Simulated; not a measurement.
# PaNa3F8, LDA: a self-consistent calculation at fixed positions

Program: an electronic-structure code (development build), plane waves with its own PAW datasets. The cell matches entry 1527191 of the Crystallography Open Database, at 0.980 times its volume per atom.

## Input

Lengths are in Å, energies in eV and positions fractional. Keys for the starting density, mixing and convergence are left out.

```yaml
crystal:
  lattice:
    - [-2.72797389, 2.72797389, 5.44800175]
    - [2.72797389, -2.72797389, 5.44800175]
    - [2.72797389, 2.72797389, -5.44800175]
  atoms:
    - { symbol: Pa, position: [0.0, 0.0, 0.0] }
    - { symbol: Na, position: [0.75, 0.25, 0.5] }
    - { symbol: Na, position: [0.25, 0.75, 0.5] }
    - { symbol: F, position: [0.3489, 0.3489, 0.4726] }
    - { symbol: F, position: [0.3489, 0.8763, 0.0] }
    - { symbol: F, position: [0.8763, 0.8763, 0.5274] }
    - { symbol: F, position: [0.8763, 0.3489, 0.0] }
    - { symbol: F, position: [0.6511, 0.1237, 0.0] }
    - { symbol: F, position: [0.6511, 0.6511, 0.5274] }
    - { symbol: F, position: [0.1237, 0.6511, 0.0] }
    - { symbol: F, position: [0.1237, 0.1237, 0.4726] }
    - { symbol: Na, position: [0.5, 0.5, 0.0] }
kpoints:
  mp_grid: { grid: [4, 4, 5], shift: [0.5, 0.5, 0.0] }
magnetization:
  spin_polarized: false
scf:
  occupations: { method: fermi_dirac }
  lower_state_search: "off"
hamiltonian:
  pseudopotentials: { kind: paw }
  xc: lda
basis:
  ecutwfc: 420
```

## Result

- Free energy: -24046.6291 eV per cell, -2003.8858 eV per atom (its zero depends on the PAW datasets)
- Energy extrapolated to zero smearing: -24046.6291 eV per cell
- Valence electrons: 96
- k-points at the start of the run: 26
- Spin: not polarised

Electrons near each atom are the smooth valence density's integral over a sphere (radii in Å: Pa 1.40, Na 1.40, F 0.96). The spheres may overlap, only waves up to 11 Å⁻¹ are summed, and the values aren't ionic charges.

| Atom | Electrons |
|---|---|
| Pa 1 | 9.86 |
| Na 2 | 8.30 |
| Na 3 | 8.30 |
| F 4 | 6.70 |
| F 5 | 6.70 |
| F 6 | 6.70 |
| F 7 | 6.70 |
| F 8 | 6.70 |
| F 9 | 6.70 |
| F 10 | 6.70 |
| F 11 | 6.70 |
| Na 12 | 8.38 |

Long-wave Fourier components of the smooth valence density, as its integral over the cell times exp(-iG·r), in electrons:

| h k l | d, Å | Re | Im |
|---|---|---|---|
| 1 1 -1 | 5.448 | 9.22 | 0.00 |
| 0 1 0 | 4.878 | 3.87 | 0.00 |
| 0 1 -1 | 4.878 | 3.87 | 0.00 |
| 1 0 0 | 4.878 | 3.87 | 0.00 |
| 1 0 -1 | 4.878 | 3.87 | 0.00 |
| 0 0 1 | 3.858 | -0.34 | 0.00 |
| 1 -1 0 | 3.858 | -0.34 | 0.00 |
| 0 2 -1 | 3.148 | 25.5 | 0.00 |
| 1 1 0 | 3.148 | 25.5 | 0.00 |
| 1 1 -2 | 3.148 | 25.5 | 0.00 |
| 2 0 -1 | 3.148 | 25.5 | 0.00 |
| 1 2 -2 | 3.023 | -3.99 | 0.00 |
| 1 2 -1 | 3.023 | -3.99 | 0.00 |
| 2 1 -2 | 3.023 | -3.99 | 0.00 |

This state isn't known to be the ground state.
